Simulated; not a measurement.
# Hg2C4Ru4, r2SCAN: a self-consistent calculation at fixed positions

Program: an electronic-structure code (development build), plane waves with its own PAW datasets. The cell is disordered. It was generated, and needn't be a real material.

## Input

Lengths are in Å, energies in eV and positions fractional. Keys for the starting density, mixing and convergence are left out.

```yaml
crystal:
  lattice:
    - [5.55461, 1.262827, 0.307049]
    - [-0.533738, 5.752005, -1.175525]
    - [0.664689, -0.03323, 4.774989]
  atoms:
    - { symbol: Hg, position: [0.427473, 0.178764, 0.003729] }
    - { symbol: C, position: [0.490031, 0.948435, 0.311738] }
    - { symbol: C, position: [0.78546, 0.005754, 0.079444] }
    - { symbol: C, position: [0.211263, 0.906464, 0.796694] }
    - { symbol: C, position: [0.325841, 0.582841, 0.949305] }
    - { symbol: Hg, position: [0.796789, 0.996714, 0.551696] }
    - { symbol: Ru, position: [0.936416, 0.417469, 0.203919] }
    - { symbol: Ru, position: [0.740177, 0.627738, 0.807167] }
    - { symbol: Ru, position: [0.429436, 0.582117, 0.409417] }
    - { symbol: Ru, position: [0.165981, 0.247485, 0.604198] }
kpoints:
  mp_grid: { grid: [3, 3, 4], shift: [0.5, 0.5, 0.0] }
magnetization:
  spin_polarized: false
scf:
  occupations: { method: fermi_dirac }
  lower_state_search: "off"
hamiltonian:
  pseudopotentials: { kind: paw }
  xc: r2scan
basis:
  ecutwfc: 500
```

## Result

- Free energy: -52203.2756 eV per cell, -5220.3276 eV per atom (its zero depends on the PAW datasets)
- Energy extrapolated to zero smearing: -52203.1031 eV per cell
- Valence electrons: 120
- k-points at the start of the run: 19
- Spin: not polarised

Electrons near each atom are the smooth valence density's integral over a sphere (radii in Å: Hg 1.40, C 1.06, Ru 1.40). The spheres may overlap, only waves up to 11 Å⁻¹ are summed, and the values aren't ionic charges.

| Atom | Electrons |
|---|---|
| Hg 1 | 18.91 |
| C 2 | 3.43 |
| C 3 | 3.39 |
| C 4 | 3.22 |
| C 5 | 3.23 |
| Hg 6 | 18.75 |
| Ru 7 | 14.74 |
| Ru 8 | 14.81 |
| Ru 9 | 14.85 |
| Ru 10 | 14.95 |

Long-wave Fourier components of the smooth valence density, as its integral over the cell times exp(-iG·r), in electrons:

| h k l | d, Å | Re | Im |
|---|---|---|---|
| 0 1 0 | 5.677 | -1.92 | -14.5 |
| 1 0 0 | 5.529 | -7.41 | 6.95 |
| 0 0 1 | 4.593 | -6.49 | 4.90 |
| 1 1 0 | 4.332 | -19.4 | -0.10 |
| 0 1 -1 | 4.093 | -0.46 | -16.9 |
| 1 0 1 | 3.986 | -13.2 | -0.60 |
| 1 -1 0 | 3.671 | 15.1 | 11.5 |
| 1 -1 1 | 3.416 | -7.66 | -13.3 |
| 0 1 1 | 3.208 | -8.64 | 2.82 |
| 1 0 -1 | 3.206 | -5.66 | -5.13 |
| 1 1 -1 | 3.176 | -15.1 | 5.02 |
| 1 1 1 | 3.127 | -15.7 | -6.60 |
| 0 2 0 | 2.838 | 9.85 | -16.9 |
| 2 0 0 | 2.764 | -6.73 | 21.8 |

This state isn't known to be the ground state.
